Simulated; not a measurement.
# S16Y8K4Cu4, a composed functional: a self-consistent calculation at fixed positions

Program: an electronic-structure code (development build), plane waves with its own PAW datasets. The cell is a slab in vacuum. It was generated, and needn't be a real material.

## Input

Lengths are in Å, energies in eV and positions fractional. Keys for the starting density, mixing and convergence are left out.

```yaml
crystal:
  lattice:
    - [3.885536, 0.0, 0.0]
    - [-1.648119, 15.027, 0.0]
    - [0.0, 0.0, 24.792488]
  atoms:
    - { symbol: S, position: [0.499383, 0.285708, 0.132003] }
    - { symbol: S, position: [0.97721, 0.103342, 0.371327] }
    - { symbol: S, position: [0.78224, 0.868806, 0.027209] }
    - { symbol: S, position: [0.240621, 0.681765, 0.261842] }
    - { symbol: S, position: [0.101952, 0.457738, 0.199054] }
    - { symbol: S, position: [0.547068, 0.27046, 0.438578] }
    - { symbol: S, position: [0.377963, 0.063205, 0.063692] }
    - { symbol: S, position: [0.858393, 0.876826, 0.304914] }
    - { symbol: "Y", position: [0.769309, 0.773826, 0.213826] }
    - { symbol: "Y", position: [0.205017, 0.582216, 0.456076] }
    - { symbol: "Y", position: [0.020185, 0.274539, 0.20631] }
    - { symbol: "Y", position: [0.480598, 0.096524, 0.446566] }
    - { symbol: "Y", position: [0.851456, 0.971685, 0.114136] }
    - { symbol: "Y", position: [0.307411, 0.787539, 0.35457] }
    - { symbol: "Y", position: [0.614131, 0.46172, 0.124081] }
    - { symbol: "Y", position: [0.051489, 0.282042, 0.367779] }
    - { symbol: S, position: [0.29008, 0.874899, 0.166017] }
    - { symbol: S, position: [0.757361, 0.684811, 0.407415] }
    - { symbol: S, position: [0.107677, 0.467922, 0.044032] }
    - { symbol: S, position: [0.51384, 0.280168, 0.285456] }
    - { symbol: K, position: [0.202053, 0.709868, 0.053295] }
    - { symbol: K, position: [0.672567, 0.524503, 0.292668] }
    - { symbol: K, position: [0.965245, 0.222638, 0.037271] }
    - { symbol: K, position: [0.417482, 0.029767, 0.277262] }
    - { symbol: S, position: [0.70001, 0.645291, 0.138349] }
    - { symbol: S, position: [0.125049, 0.457925, 0.376752] }
    - { symbol: S, position: [0.922725, 0.099499, 0.1912] }
    - { symbol: S, position: [0.3799, 0.915775, 0.434086] }
    - { symbol: Cu, position: [0.180207, 0.606376, 0.187745] }
    - { symbol: Cu, position: [0.657626, 0.421869, 0.42469] }
    - { symbol: Cu, position: [0.44149, 0.13734, 0.147466] }
    - { symbol: Cu, position: [0.885521, 0.952883, 0.387147] }
kpoints:
  mp_grid: { grid: [5, 2, 1], shift: [0.0, 0.5, 0.0] }
magnetization:
  spin_polarized: false
scf:
  occupations: { method: gaussian, width: 0.0268 }
  lower_state_search: "off"
hamiltonian:
  pseudopotentials: { kind: paw }
  xc: { exchange: r2scan, correlation: pbesol }
basis:
  ecutwfc: 500
```

## Result

- Free energy: -78249.4232 eV per cell, -2445.2945 eV per atom (its zero depends on the PAW datasets)
- Energy extrapolated to zero smearing: -78249.4160 eV per cell
- Valence electrons: 296
- k-points at the start of the run: 5
- Spin: not polarised

Electrons near each atom are the smooth valence density's integral over a sphere (radii in Å: S 1.32, Y 1.40, K 1.40, Cu 1.40). The spheres may overlap, only waves up to 11 Å⁻¹ are summed, and the values aren't ionic charges.

| Atom | Electrons |
|---|---|
| S 1 | 5.58 |
| S 2 | 5.51 |
| S 3 | 5.12 |
| S 4 | 5.63 |
| S 5 | 5.56 |
| S 6 | 5.56 |
| S 7 | 5.40 |
| S 8 | 5.55 |
| Y 9 | 8.87 |
| Y 10 | 8.70 |
| Y 11 | 8.86 |
| Y 12 | 8.83 |
| Y 13 | 8.87 |
| Y 14 | 8.81 |
| Y 15 | 8.83 |
| Y 16 | 8.89 |
| S 17 | 5.49 |
| S 18 | 5.43 |
| S 19 | 5.24 |
| S 20 | 5.45 |
| K 21 | 7.86 |
| K 22 | 7.87 |
| K 23 | 7.83 |
| K 24 | 7.87 |
| S 25 | 5.50 |
| S 26 | 5.55 |
| S 27 | 5.57 |
| S 28 | 5.45 |
| Cu 29 | 18.91 |
| Cu 30 | 18.66 |
| Cu 31 | 18.85 |
| Cu 32 | 18.79 |

Long-wave Fourier components of the smooth valence density, as its integral over the cell times exp(-iG·r), in electrons:

| h k l | d, Å | Re | Im |
|---|---|---|---|
| 0 0 1 | 24.793 | -8.62 | -199 |
| 0 1 0 | 15.027 | 1.59 | -7.70 |
| 0 1 1 | 12.851 | 2.66 | 0.59 |
| 0 1 -1 | 12.851 | 5.64 | 2.31 |
| 0 0 2 | 12.396 | -13.0 | 1.46 |
| 0 1 2 | 9.562 | -0.37 | -7.04 |
| 0 1 -2 | 9.562 | 5.91 | -15.4 |
| 0 0 3 | 8.264 | -25.9 | -81.4 |
| 0 2 0 | 7.513 | 17.6 | -10.3 |
| 0 1 3 | 7.241 | -1.02 | -0.92 |
| 0 1 -3 | 7.241 | 35.3 | 20.2 |
| 0 2 1 | 7.191 | -28.6 | -32.4 |
| 0 2 -1 | 7.191 | -6.45 | -17.2 |
| 0 2 2 | 6.425 | -29.1 | 25.5 |

This state isn't known to be the ground state.
